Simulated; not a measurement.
# KY2Fe, r2SCAN: a self-consistent calculation at fixed positions

Program: an electronic-structure code (development build), plane waves with its own PAW datasets. The cell is a known structure type with other elements put in, at an estimated volume. It was generated, and needn't be a real material.

## Input

Lengths are in Å, energies in eV and positions fractional. Keys for the starting density, mixing and convergence are left out.

```yaml
crystal:
  lattice:
    - [3.63064, 0.0, 0.0]
    - [-1.81532, 3.14424, 0.0]
    - [-1.81532, 1.04808, 7.112906]
  atoms:
    - { symbol: K, position: [0.0, 0.0, 0.0] }
    - { symbol: "Y", position: [0.2241, 0.7759, 0.6723] }
    - { symbol: "Y", position: [0.7759, 0.2241, 0.3277] }
    - { symbol: Fe, position: [0.5, 0.5, 0.5] }
kpoints:
  mp_grid: { grid: [6, 6, 3], shift: [0.0, 0.0, 0.0] }
magnetization:
  spin_polarized: false
scf:
  occupations: { method: fermi_dirac }
  lower_state_search: "off"
hamiltonian:
  pseudopotentials: { kind: paw }
  xc: r2scan
basis:
  ecutwfc: 500
```

## Result

- Free energy: -13742.9671 eV per cell, -3435.7418 eV per atom (its zero depends on the PAW datasets)
- Energy extrapolated to zero smearing: -13742.9316 eV per cell
- Valence electrons: 47
- k-points at the start of the run: 34
- Spin: not polarised

Electrons near each atom are the smooth valence density's integral over a sphere (radii in Å: K 1.40, Y 1.40, Fe 1.40). The spheres may overlap, only waves up to 11 Å⁻¹ are summed, and the values aren't ionic charges.

| Atom | Electrons |
|---|---|
| K 1 | 8.06 |
| Y 2 | 9.44 |
| Y 3 | 9.44 |
| Fe 4 | 16.55 |

Long-wave Fourier components of the smooth valence density, as its integral over the cell times exp(-iG·r), in electrons:

| h k l | d, Å | Re | Im |
|---|---|---|---|
| 0 0 1 | 7.113 | -16.2 | 0.00 |
| 0 0 2 | 3.557 | 11.2 | 0.00 |
| 0 1 0 | 3.111 | -5.01 | 0.00 |
| 1 0 0 | 3.111 | -5.01 | 0.00 |
| 1 -1 -1 | 3.111 | -5.00 | 0.00 |
| 0 1 1 | 3.016 | 6.60 | 0.00 |
| 1 0 -1 | 3.016 | 6.60 | 0.00 |
| 1 -1 0 | 3.016 | 6.60 | 0.00 |
| 0 1 -1 | 2.709 | 22.7 | 0.00 |
| 1 0 1 | 2.709 | 22.7 | 0.00 |
| 1 -1 -2 | 2.709 | 22.7 | 0.00 |
| 0 1 2 | 2.531 | 0.17 | 0.00 |
| 1 0 -2 | 2.531 | 0.17 | 0.00 |
| 1 -1 1 | 2.531 | 0.17 | 0.00 |

This state isn't known to be the ground state.
